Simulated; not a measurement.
# Fe2O4, PBE0: a self-consistent calculation at fixed positions

Program: an electronic-structure code (development build), plane waves with its own PAW datasets. The cell is a known structure type with other elements put in, at an estimated volume. It was generated, and needn't be a real material.

## Input

Lengths are in Å, energies in eV and positions fractional. Keys for the starting density, mixing and convergence are left out.

```yaml
crystal:
  lattice:
    - [4.44051, 0.0, 0.0]
    - [0.0, 4.44051, 0.0]
    - [0.0, 0.0, 2.859455]
  atoms:
    - { symbol: Fe, position: [0.0, 0.0, 0.0], spin: 4.0 }
    - { symbol: Fe, position: [0.5, 0.5, 0.5], spin: 4.0 }
    - { symbol: O, position: [0.3053, 0.3053, 0.0] }
    - { symbol: O, position: [0.1947, 0.8053, 0.5] }
    - { symbol: O, position: [0.6947, 0.6947, 0.0] }
    - { symbol: O, position: [0.8053, 0.1947, 0.5] }
kpoints:
  mp_grid: { grid: [4, 4, 6], shift: [0, 0, 0] }
magnetization:
  spin_polarized: true
scf:
  occupations: { method: gaussian, width: 0.0731 }
hamiltonian:
  pseudopotentials: { kind: paw }
  xc: pbe0
basis:
  ecutwfc: 420
```

## Result

- Free energy: -11224.0582 eV per cell, -1870.6764 eV per atom (its zero depends on the PAW datasets)
- Energy extrapolated to zero smearing: -11224.0578 eV per cell
- Valence electrons: 56
- k-points at the start of the run: 24
- Spin: collinear
- Total spin moment of the cell: about 8.0 μB

Electrons near each atom are the smooth valence density's integral over a sphere (radii in Å: Fe 1.40, O 0.95). The spheres may overlap, only waves up to 11 Å⁻¹ are summed, and the values aren't ionic charges. The spin moments are the program's own, from other spheres that don't overlap.

| Atom | Electrons | Spin moment, μB |
|---|---|---|
| Fe 1 | 16.77 | 3.48 |
| Fe 2 | 16.77 | 3.48 |
| O 3 | 5.76 | 0.09 |
| O 4 | 5.76 | 0.09 |
| O 5 | 5.76 | 0.09 |
| O 6 | 5.76 | 0.09 |

Long-wave Fourier components of the smooth valence density, as its integral over the cell times exp(-iG·r), in electrons:

| h k l | d, Å | Re | Im |
|---|---|---|---|
| 1 1 0 | 3.140 | 24.7 | 0.00 |
| 1 -1 0 | 3.140 | 24.7 | 0.00 |
| 0 1 1 | 2.404 | 14.1 | 0.00 |
| 0 1 -1 | 2.404 | 14.1 | 0.00 |
| 1 0 1 | 2.404 | 14.1 | 0.00 |
| 1 0 -1 | 2.404 | 14.1 | 0.00 |
| 0 2 0 | 2.220 | 7.65 | 0.00 |
| 2 0 0 | 2.220 | 7.65 | 0.00 |
| 1 1 1 | 2.114 | -11.5 | 0.00 |
| 1 1 -1 | 2.114 | -11.5 | 0.00 |
| 1 -1 1 | 2.114 | 11.5 | 0.00 |
| 1 -1 -1 | 2.114 | 11.5 | 0.00 |
| 1 2 0 | 1.986 | 7.24 | 0.00 |
| 1 -2 0 | 1.986 | -7.24 | 0.00 |

This state isn't known to be the ground state. A hybrid can settle in a wrong state on a partly filled d or f shell, so these values are doubtful.
